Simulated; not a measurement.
# Cu2Ir4S7Ge, a composed functional: a self-consistent calculation at fixed positions

Program: an electronic-structure code (development build), plane waves with its own PAW datasets. The cell is a crystal's, with a point defect. It was generated, and needn't be a real material.

## Input

Lengths are in Å, energies in eV and positions fractional. Keys for the starting density, mixing and convergence are left out.

```yaml
crystal:
  lattice:
    - [0.016492, 6.770838, -0.023417]
    - [6.763467, 0.016492, 0.014648]
    - [3.379282, 3.410765, -4.895906]
  atoms:
    - { symbol: Cu, position: [0.003396, 0.012633, 0.98638] }
    - { symbol: Cu, position: [0.776336, 0.246322, 0.49217] }
    - { symbol: Ir, position: [0.884296, 0.656645, 0.747515] }
    - { symbol: Ir, position: [0.349449, 0.627156, 0.261183] }
    - { symbol: Ir, position: [0.370632, 0.607798, 0.752888] }
    - { symbol: Ir, position: [0.338792, 0.126583, 0.258717] }
    - { symbol: S, position: [0.61665, 0.412234, 0.237464] }
    - { symbol: S, position: [0.147792, 0.390594, 0.71612] }
    - { symbol: S, position: [0.171253, 0.375455, 0.196689] }
    - { symbol: S, position: [0.154051, 0.899498, 0.684006] }
    - { symbol: Ge, position: [0.103342, 0.83585, 0.315739] }
    - { symbol: S, position: [0.622171, 0.390737, 0.759576] }
    - { symbol: S, position: [0.565646, 0.870629, 0.298087] }
    - { symbol: S, position: [0.607919, 0.833166, 0.793232] }
kpoints:
  mp_grid: { grid: [3, 3, 4], shift: [0.0, 0.5, 0.0] }
magnetization:
  spin_polarized: false
scf:
  occupations: { method: fermi_dirac }
  lower_state_search: "off"
hamiltonian:
  pseudopotentials: { kind: paw }
  xc: { exchange: b88, correlation: lda }
total_charge: 1
basis:
  ecutwfc: 420
```

## Result

- Free energy: -72395.6819 eV per cell, -5171.1201 eV per atom (its zero depends on the PAW datasets)
- Energy extrapolated to zero smearing: -72395.5635 eV per cell
- Valence electrons: 161
- k-points at the start of the run: 19
- Spin: not polarised

Electrons near each atom are the smooth valence density's integral over a sphere (radii in Å: Cu 1.40, Ir 1.40, S 1.32, Ge 1.40). The spheres may overlap, only waves up to 11 Å⁻¹ are summed, and the values aren't ionic charges.

| Atom | Electrons |
|---|---|
| Cu 1 | 18.75 |
| Cu 2 | 18.75 |
| Ir 3 | 16.68 |
| Ir 4 | 16.60 |
| Ir 5 | 16.58 |
| Ir 6 | 16.90 |
| S 7 | 5.49 |
| S 8 | 5.80 |
| S 9 | 6.28 |
| S 10 | 6.04 |
| Ge 11 | 14.10 |
| S 12 | 5.62 |
| S 13 | 5.72 |
| S 14 | 5.78 |

Long-wave Fourier components of the smooth valence density, as its integral over the cell times exp(-iG·r), in electrons:

| h k l | d, Å | Re | Im |
|---|---|---|---|
| 1 0 1 | 5.586 | -16.6 | 1.22 |
| 0 1 0 | 5.575 | -0.25 | 11.3 |
| 0 1 1 | 5.552 | -3.12 | -11.2 |
| 1 0 0 | 5.549 | 7.81 | -15.8 |
| 0 0 1 | 4.891 | -7.27 | -6.09 |
| 1 1 1 | 4.797 | -6.80 | -6.09 |
| 1 -1 0 | 4.773 | 4.96 | -3.32 |
| 1 -1 1 | 3.430 | 24.9 | 8.66 |
| 1 1 2 | 3.428 | 24.3 | 2.21 |
| 1 1 0 | 3.422 | 37.8 | 1.12 |
| 1 -1 -1 | 3.403 | 38.1 | -1.61 |
| 2 0 1 | 3.385 | 22.1 | 4.27 |
| 0 2 1 | 3.382 | 36.4 | -0.19 |
| 1 0 2 | 2.946 | 26.1 | 35.8 |

This state isn't known to be the ground state.
